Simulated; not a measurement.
# Ge4Bi2Fe8, r2SCAN: a self-consistent calculation at fixed positions

Program: an electronic-structure code (development build), plane waves with its own PAW datasets. The cell is a known structure type with other elements put in, then strained and with its atoms displaced. It was generated, and needn't be a real material.

## Input

Lengths are in Å, energies in eV and positions fractional. Keys for the starting density, mixing and convergence are left out.

```yaml
crystal:
  lattice:
    - [7.445976, -0.006414, -0.016718]
    - [-0.006414, 7.347128, -0.245735]
    - [-0.008966, -0.13179, 4.051776]
  atoms:
    - { symbol: Ge, position: [0.23692, 0.80678, 0.056214] }
    - { symbol: Ge, position: [0.702664, 0.731804, 0.544641] }
    - { symbol: Ge, position: [0.795656, 0.253823, 0.966127] }
    - { symbol: Ge, position: [0.256753, 0.299308, 0.420356] }
    - { symbol: Bi, position: [0.051169, 0.060184, 0.477462] }
    - { symbol: Bi, position: [0.513118, 0.51717, 0.949238] }
    - { symbol: Fe, position: [0.130024, 0.351528, 0.986816] }
    - { symbol: Fe, position: [0.100435, 0.604402, 0.506408] }
    - { symbol: Fe, position: [0.915447, 0.604754, 0.95341] }
    - { symbol: Fe, position: [0.887645, 0.383692, 0.599994] }
    - { symbol: Fe, position: [0.617938, 0.144567, 0.441644] }
    - { symbol: Fe, position: [0.63441, 0.877495, 0.006769] }
    - { symbol: Fe, position: [0.389564, 0.859908, 0.463997] }
    - { symbol: Fe, position: [0.34057, 0.065073, 0.022295] }
kpoints:
  mp_grid: { grid: [3, 3, 5], shift: [0.5, 0.5, 0.5] }
magnetization:
  spin_polarized: false
scf:
  occupations: { method: fermi_dirac, width: 0.1436 }
  lower_state_search: "off"
hamiltonian:
  pseudopotentials: { kind: paw }
  xc: r2scan
basis:
  ecutwfc: 500
```

## Result

- Free energy: -77903.2320 eV per cell, -5564.5166 eV per atom (its zero depends on the PAW datasets)
- Energy extrapolated to zero smearing: -77902.4639 eV per cell
- Valence electrons: 214
- k-points at the start of the run: 23
- Spin: not polarised

Electrons near each atom are the smooth valence density's integral over a sphere (radii in Å: Ge 1.40, Bi 1.40, Fe 1.40). The spheres may overlap, only waves up to 11 Å⁻¹ are summed, and the values aren't ionic charges.

| Atom | Electrons |
|---|---|
| Ge 1 | 13.77 |
| Ge 2 | 13.22 |
| Ge 3 | 13.65 |
| Ge 4 | 13.72 |
| Bi 5 | 13.02 |
| Bi 6 | 12.82 |
| Fe 7 | 16.23 |
| Fe 8 | 15.76 |
| Fe 9 | 15.97 |
| Fe 10 | 16.66 |
| Fe 11 | 15.45 |
| Fe 12 | 15.85 |
| Fe 13 | 16.12 |
| Fe 14 | 16.14 |

Long-wave Fourier components of the smooth valence density, as its integral over the cell times exp(-iG·r), in electrons:

| h k l | d, Å | Re | Im |
|---|---|---|---|
| 1 0 0 | 7.446 | 5.85 | -7.52 |
| 0 1 0 | 7.335 | -2.57 | -3.26 |
| 1 -1 0 | 5.231 | -36.3 | 5.65 |
| 1 1 0 | 5.220 | -37.6 | -24.7 |
| 0 0 1 | 4.045 | 3.48 | 1.05 |
| 2 0 0 | 3.723 | -14.4 | -10.7 |
| 0 2 0 | 3.668 | -14.1 | 6.84 |
| 0 1 -1 | 3.645 | -2.98 | 22.6 |
| 1 0 -1 | 3.561 | 13.5 | -12.5 |
| 1 0 1 | 3.548 | -26.1 | 12.1 |
| 0 1 1 | 3.447 | -5.16 | -17.9 |
| 2 -1 0 | 3.322 | -18.2 | -8.91 |
| 2 1 0 | 3.317 | -8.83 | 2.86 |
| 1 -2 0 | 3.293 | -11.0 | 0.08 |

This state isn't known to be the ground state.
